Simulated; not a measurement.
# Ba2Sr6, r2SCAN: a self-consistent calculation at fixed positions

Program: an electronic-structure code (development build), plane waves with its own PAW datasets. The cell is a known structure type with other elements put in, at an estimated volume. It was generated, and needn't be a real material.

## Input

Lengths are in Å, energies in eV and positions fractional. Keys for the starting density, mixing and convergence are left out.

```yaml
crystal:
  lattice:
    - [6.043335, 0.0, 0.0]
    - [-3.021668, 5.233687, 0.0]
    - [0.0, 0.0, 10.716623]
  atoms:
    - { symbol: Ba, position: [0.3333, 0.6667, 0.25] }
    - { symbol: Ba, position: [0.6666, 0.3333, 0.75] }
    - { symbol: Sr, position: [0.0, 0.0, 0.25] }
    - { symbol: Sr, position: [0.0, 0.0, 0.75] }
    - { symbol: Sr, position: [0.3333, 0.6667, 0.583] }
    - { symbol: Sr, position: [0.6666, 0.3333, 0.083] }
    - { symbol: Sr, position: [0.3333, 0.6667, 0.917] }
    - { symbol: Sr, position: [0.6667, 0.3334, 0.417] }
kpoints:
  mp_grid: { grid: [4, 4, 2], shift: [0.0, 0.0, 0.0] }
magnetization:
  spin_polarized: false
scf:
  occupations: { method: fermi_dirac }
  lower_state_search: "off"
hamiltonian:
  pseudopotentials: { kind: paw }
  xc: r2scan
basis:
  ecutwfc: 500
```

## Result

- Free energy: -33255.7023 eV per cell, -4156.9628 eV per atom (its zero depends on the PAW datasets)
- Energy extrapolated to zero smearing: -33255.5063 eV per cell
- Valence electrons: 80
- k-points at the start of the run: 20
- Spin: not polarised

Electrons near each atom are the smooth valence density's integral over a sphere (radii in Å: Ba 1.40, Sr 1.40). The spheres may overlap, only waves up to 11 Å⁻¹ are summed, and the values aren't ionic charges.

| Atom | Electrons |
|---|---|
| Ba 1 | 7.49 |
| Ba 2 | 7.49 |
| Sr 3 | 8.06 |
| Sr 4 | 8.06 |
| Sr 5 | 8.06 |
| Sr 6 | 8.06 |
| Sr 7 | 8.06 |
| Sr 8 | 8.06 |

Long-wave Fourier components of the smooth valence density, as its integral over the cell times exp(-iG·r), in electrons:

| h k l | d, Å | Re | Im |
|---|---|---|---|
| 0 0 2 | 5.358 | -13.5 | 0.00 |
| 0 1 0 | 5.234 | -6.52 | 0.00 |
| 1 -1 0 | 5.234 | -6.53 | -0.01 |
| 1 0 0 | 5.234 | -6.52 | 0.00 |
| 0 1 1 | 4.703 | -1.32 | 0.00 |
| 0 1 -1 | 4.703 | 1.33 | 0.00 |
| 1 -1 1 | 4.703 | -1.33 | 0.00 |
| 1 -1 -1 | 4.703 | 1.33 | 0.00 |
| 1 0 1 | 4.703 | 1.32 | 0.00 |
| 1 0 -1 | 4.703 | -1.33 | 0.00 |
| 0 1 2 | 3.744 | -12.2 | 0.00 |
| 0 1 -2 | 3.744 | -12.2 | 0.00 |
| 1 -1 2 | 3.744 | -12.2 | 0.00 |
| 1 -1 -2 | 3.744 | -12.2 | 0.00 |

This state isn't known to be the ground state.
